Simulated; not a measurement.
# Nb4P4S4, PBE: a self-consistent calculation at fixed positions

Program: an electronic-structure code (development build), plane waves with its own PAW datasets. The cell is a slab in vacuum. It was generated, and needn't be a real material.

## Input

Lengths are in Å, energies in eV and positions fractional. Keys for the starting density, mixing and convergence are left out.

```yaml
crystal:
  lattice:
    - [4.630153, 0.0, 0.0]
    - [-0.128144, 3.425498, 0.0]
    - [0.0, 0.0, 23.168406]
  atoms:
    - { symbol: Nb, position: [0.544709, 0.980952, 0.094939] }
    - { symbol: Nb, position: [0.057916, 0.417027, 0.350564] }
    - { symbol: Nb, position: [0.061674, 0.408479, 0.223308] }
    - { symbol: Nb, position: [0.556687, 0.933231, 0.485019] }
    - { symbol: P, position: [0.287043, 0.473264, 0.03095] }
    - { symbol: P, position: [0.800147, 0.95, 0.301112] }
    - { symbol: P, position: [0.843114, 0.431648, 0.035091] }
    - { symbol: P, position: [0.320114, 0.959886, 0.289862] }
    - { symbol: S, position: [0.068611, 0.938175, 0.144461] }
    - { symbol: S, position: [0.555942, 0.452522, 0.396997] }
    - { symbol: S, position: [0.571919, 0.441513, 0.184094] }
    - { symbol: S, position: [0.035479, 0.992335, 0.439304] }
kpoints:
  mp_grid: { grid: [4, 5, 1], shift: [0.5, 0.0, 0.0] }
magnetization:
  spin_polarized: false
scf:
  occupations: { method: fermi_dirac }
  lower_state_search: "off"
hamiltonian:
  pseudopotentials: { kind: paw }
  xc: pbe
basis:
  ecutwfc: 420
```

## Result

- Free energy: -24844.0644 eV per cell, -2070.3387 eV per atom (its zero depends on the PAW datasets)
- Energy extrapolated to zero smearing: -24843.9243 eV per cell
- Valence electrons: 96
- k-points at the start of the run: 10
- Spin: not polarised

Electrons near each atom are the smooth valence density's integral over a sphere (radii in Å: Nb 1.40, P 1.39, S 1.32). The spheres may overlap, only waves up to 11 Å⁻¹ are summed, and the values aren't ionic charges.

| Atom | Electrons |
|---|---|
| Nb 1 | 11.40 |
| Nb 2 | 11.76 |
| Nb 3 | 11.52 |
| Nb 4 | 11.11 |
| P 5 | 4.78 |
| P 6 | 5.11 |
| P 7 | 4.75 |
| P 8 | 5.00 |
| S 9 | 5.53 |
| S 10 | 5.41 |
| S 11 | 5.49 |
| S 12 | 5.44 |

Long-wave Fourier components of the smooth valence density, as its integral over the cell times exp(-iG·r), in electrons:

| h k l | d, Å | Re | Im |
|---|---|---|---|
| 0 0 1 | 23.168 | -4.89 | -58.7 |
| 0 0 2 | 11.584 | 2.46 | -0.40 |
| 0 0 3 | 7.723 | -4.92 | -17.8 |
| 0 0 4 | 5.792 | 1.50 | -0.83 |
| 0 0 5 | 4.634 | -5.22 | -6.78 |
| 1 0 0 | 4.627 | 0.72 | -0.81 |
| 1 0 1 | 4.537 | -5.05 | -9.51 |
| 1 0 -1 | 4.537 | 2.17 | 7.49 |
| 1 0 2 | 4.297 | -15.5 | 16.6 |
| 1 0 -2 | 4.297 | -19.9 | -2.66 |
| 1 0 3 | 3.969 | 16.0 | 7.48 |
| 1 0 -3 | 3.969 | 6.59 | -15.6 |
| 0 0 6 | 3.861 | 4.42 | -3.03 |
| 1 0 4 | 3.615 | -0.95 | 2.21 |

This state isn't known to be the ground state.
